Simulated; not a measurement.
# As2Zr2Be2, a composed functional: a self-consistent calculation at fixed positions

Program: an electronic-structure code (development build), plane waves with its own PAW datasets. The cell is a known structure type with other elements put in, at an estimated volume, with no exact symmetry. It was generated, and needn't be a real material.

## Input

Lengths are in Å, energies in eV and positions fractional. Keys for the starting density, mixing and convergence are left out.

```yaml
crystal:
  lattice:
    - [3.97626459, -0.0250025, 0.03666888]
    - [-0.0250025, 3.92359954, -0.02452329]
    - [0.06082753, -0.04068087, 6.65353483]
  atoms:
    - { symbol: As, position: [0.005819, 0.505706, 0.775542] }
    - { symbol: As, position: [0.491796, 0.992402, 0.231826] }
    - { symbol: Zr, position: [0.982487, 0.498131, 0.366239] }
    - { symbol: Zr, position: [0.504732, 0.970885, 0.631071] }
    - { symbol: Be, position: [0.040258, 0.005377, 0.006136] }
    - { symbol: Be, position: [0.465632, 0.546445, 0.020345] }
kpoints:
  mp_grid: { grid: [5, 5, 3], shift: [0.0, 0.5, 0.0] }
magnetization:
  spin_polarized: false
scf:
  occupations: { method: fermi_dirac }
  lower_state_search: "off"
hamiltonian:
  pseudopotentials: { kind: paw }
  xc: { exchange: { slater: 0.3, rpbe: 0.7 }, correlation: pbe }
basis:
  ecutwfc: 420
```

## Result

- Free energy: -18119.6856 eV per cell, -3019.9476 eV per atom (its zero depends on the PAW datasets)
- Energy extrapolated to zero smearing: -18119.6207 eV per cell
- Valence electrons: 58
- k-points at the start of the run: 38
- Spin: not polarised

Electrons near each atom are the smooth valence density's integral over a sphere (radii in Å: As 1.40, Zr 1.40, Be 1.31). The spheres may overlap, only waves up to 11 Å⁻¹ are summed, and the values aren't ionic charges.

| Atom | Electrons |
|---|---|
| As 1 | 14.20 |
| As 2 | 14.31 |
| Zr 3 | 10.01 |
| Zr 4 | 10.01 |
| Be 5 | 1.74 |
| Be 6 | 1.79 |

Long-wave Fourier components of the smooth valence density, as its integral over the cell times exp(-iG·r), in electrons:

| h k l | d, Å | Re | Im |
|---|---|---|---|
| 0 0 1 | 6.652 | -6.94 | -0.47 |
| 1 0 0 | 3.975 | -0.05 | -0.41 |
| 0 1 0 | 3.923 | -0.11 | 2.59 |
| 1 0 1 | 3.440 | 0.83 | 10.4 |
| 0 1 -1 | 3.397 | 0.34 | 11.0 |
| 1 0 -1 | 3.385 | 0.39 | -12.7 |
| 0 1 1 | 3.361 | -1.27 | -12.0 |
| 0 0 2 | 3.326 | -20.3 | 0.69 |
| 1 -1 0 | 2.810 | -29.2 | 0.73 |
| 1 1 0 | 2.775 | -28.8 | -1.92 |
| 1 -1 1 | 2.609 | 3.43 | -0.15 |
| 1 0 2 | 2.574 | -0.37 | 15.0 |
| 1 -1 -1 | 2.569 | 5.51 | -0.41 |
| 1 1 1 | 2.565 | 3.04 | 0.81 |

This state isn't known to be the ground state.
